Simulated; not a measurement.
# CaRhB6, PBE: a self-consistent calculation at fixed positions

Program: an electronic-structure code (development build), plane waves with its own PAW datasets. The cell is a known structure type with other elements put in, at an estimated volume. It was generated, and needn't be a real material.

## Input

Lengths are in Å, energies in eV and positions fractional. Keys for the starting density, mixing and convergence are left out.

```yaml
crystal:
  lattice:
    - [2.426626, 4.203036, 0.0]
    - [-2.426626, 4.203036, 0.0]
    - [0.0, -2.802024, 4.369317]
  atoms:
    - { symbol: Ca, position: [0.5, 0.5, 0.5] }
    - { symbol: Rh, position: [0.0, 0.0, 0.0] }
    - { symbol: B, position: [0.2352, 0.8902, 0.7615] }
    - { symbol: B, position: [0.6361, 0.2352, 0.7615] }
    - { symbol: B, position: [0.8902, 0.6361, 0.7615] }
    - { symbol: B, position: [0.7648, 0.1098, 0.2385] }
    - { symbol: B, position: [0.3639, 0.7648, 0.2385] }
    - { symbol: B, position: [0.1098, 0.3639, 0.2385] }
kpoints:
  mp_grid: { grid: [5, 5, 4], shift: [0.0, 0.0, 0.5] }
magnetization:
  spin_polarized: false
scf:
  occupations: { method: fermi_dirac }
  lower_state_search: "off"
hamiltonian:
  pseudopotentials: { kind: paw }
  xc: pbe
basis:
  ecutwfc: 420
```

## Result

- Free energy: -9126.4018 eV per cell, -1140.8002 eV per atom (its zero depends on the PAW datasets)
- Energy extrapolated to zero smearing: -9126.3386 eV per cell
- Valence electrons: 45
- k-points at the start of the run: 50
- Spin: not polarised

Electrons near each atom are the smooth valence density's integral over a sphere (radii in Å: Ca 1.40, Rh 1.40, B 1.15). The spheres may overlap, only waves up to 11 Å⁻¹ are summed, and the values aren't ionic charges.

| Atom | Electrons |
|---|---|
| Ca 1 | 10.53 |
| Rh 2 | 18.51 |
| B 3 | 3.00 |
| B 4 | 3.00 |
| B 5 | 3.00 |
| B 6 | 3.00 |
| B 7 | 3.00 |
| B 8 | 3.00 |

Long-wave Fourier components of the smooth valence density, as its integral over the cell times exp(-iG·r), in electrons:

| h k l | d, Å | Re | Im |
|---|---|---|---|
| 0 0 1 | 4.369 | 6.63 | 0.00 |
| 0 1 0 | 4.002 | 6.45 | 0.00 |
| 1 0 0 | 4.002 | 6.45 | 0.00 |
| 1 1 -1 | 4.002 | 6.45 | 0.00 |
| 0 1 -1 | 3.538 | 20.0 | 0.00 |
| 1 0 -1 | 3.538 | 20.0 | 0.00 |
| 1 1 0 | 3.538 | 20.0 | 0.00 |
| 1 1 -2 | 2.584 | 13.6 | 0.00 |
| 0 1 1 | 2.584 | 13.6 | 0.00 |
| 1 0 1 | 2.584 | 13.6 | 0.00 |
| 1 -1 0 | 2.427 | 11.1 | 0.00 |
| 1 2 -1 | 2.427 | 11.1 | 0.00 |
| 2 1 -1 | 2.427 | 11.1 | 0.00 |
| 0 1 -2 | 2.224 | 3.55 | 0.00 |

This state isn't known to be the ground state.
